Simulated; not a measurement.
# Ta6Au2, r2SCAN: a self-consistent calculation at fixed positions

Program: an electronic-structure code (development build), plane waves with its own PAW datasets. The cell is a known structure type with other elements put in, at an estimated volume. It was generated, and needn't be a real material.

## Input

Lengths are in Å, energies in eV and positions fractional. Keys for the starting density, mixing and convergence are left out.

```yaml
crystal:
  lattice:
    - [5.260918, 0.0, 0.0]
    - [0.0, 5.260918, 0.0]
    - [0.0, 0.0, 5.260918]
  atoms:
    - { symbol: Ta, position: [0.25, 0.0, 0.5] }
    - { symbol: Ta, position: [0.5, 0.75, 0.0] }
    - { symbol: Ta, position: [0.75, 0.0, 0.5] }
    - { symbol: Ta, position: [0.5, 0.25, 0.0] }
    - { symbol: Ta, position: [0.0, 0.5, 0.75] }
    - { symbol: Ta, position: [0.0, 0.5, 0.25] }
    - { symbol: Au, position: [0.0, 0.0, 0.0] }
    - { symbol: Au, position: [0.5, 0.5, 0.5] }
kpoints:
  mp_grid: { grid: [4, 4, 4], shift: [0.0, 0.0, 0.0] }
magnetization:
  spin_polarized: false
scf:
  occupations: { method: fermi_dirac }
  lower_state_search: "off"
hamiltonian:
  pseudopotentials: { kind: paw }
  xc: r2scan
basis:
  ecutwfc: 500
```

## Result

- Free energy: -85993.5567 eV per cell, -10749.1946 eV per atom (its zero depends on the PAW datasets)
- Energy extrapolated to zero smearing: -85993.4072 eV per cell
- Valence electrons: 116
- k-points at the start of the run: 10
- Spin: not polarised

Electrons near each atom are the smooth valence density's integral over a sphere (radii in Å: Ta 1.40, Au 1.40). The spheres may overlap, only waves up to 11 Å⁻¹ are summed, and the values aren't ionic charges.

| Atom | Electrons |
|---|---|
| Ta 1 | 11.23 |
| Ta 2 | 11.23 |
| Ta 3 | 11.23 |
| Ta 4 | 11.23 |
| Ta 5 | 11.23 |
| Ta 6 | 11.23 |
| Au 7 | 18.11 |
| Au 8 | 18.11 |

Long-wave Fourier components of the smooth valence density, as its integral over the cell times exp(-iG·r), in electrons:

| h k l | d, Å | Re | Im |
|---|---|---|---|
| 0 1 1 | 3.720 | 11.1 | 0.00 |
| 0 1 -1 | 3.720 | 11.1 | 0.00 |
| 1 0 1 | 3.720 | 11.1 | 0.00 |
| 1 0 -1 | 3.720 | 11.1 | 0.00 |
| 1 1 0 | 3.720 | 11.1 | 0.00 |
| 1 -1 0 | 3.720 | 11.1 | 0.00 |
| 0 0 2 | 2.631 | 31.8 | 0.00 |
| 0 2 0 | 2.631 | 31.8 | 0.00 |
| 2 0 0 | 2.631 | 31.8 | 0.00 |
| 0 1 2 | 2.353 | 18.3 | 0.00 |
| 0 1 -2 | 2.353 | 18.3 | 0.00 |
| 0 2 1 | 2.353 | -18.3 | 0.00 |
| 0 2 -1 | 2.353 | -18.3 | 0.00 |
| 1 0 2 | 2.353 | -18.3 | 0.00 |

This state isn't known to be the ground state.
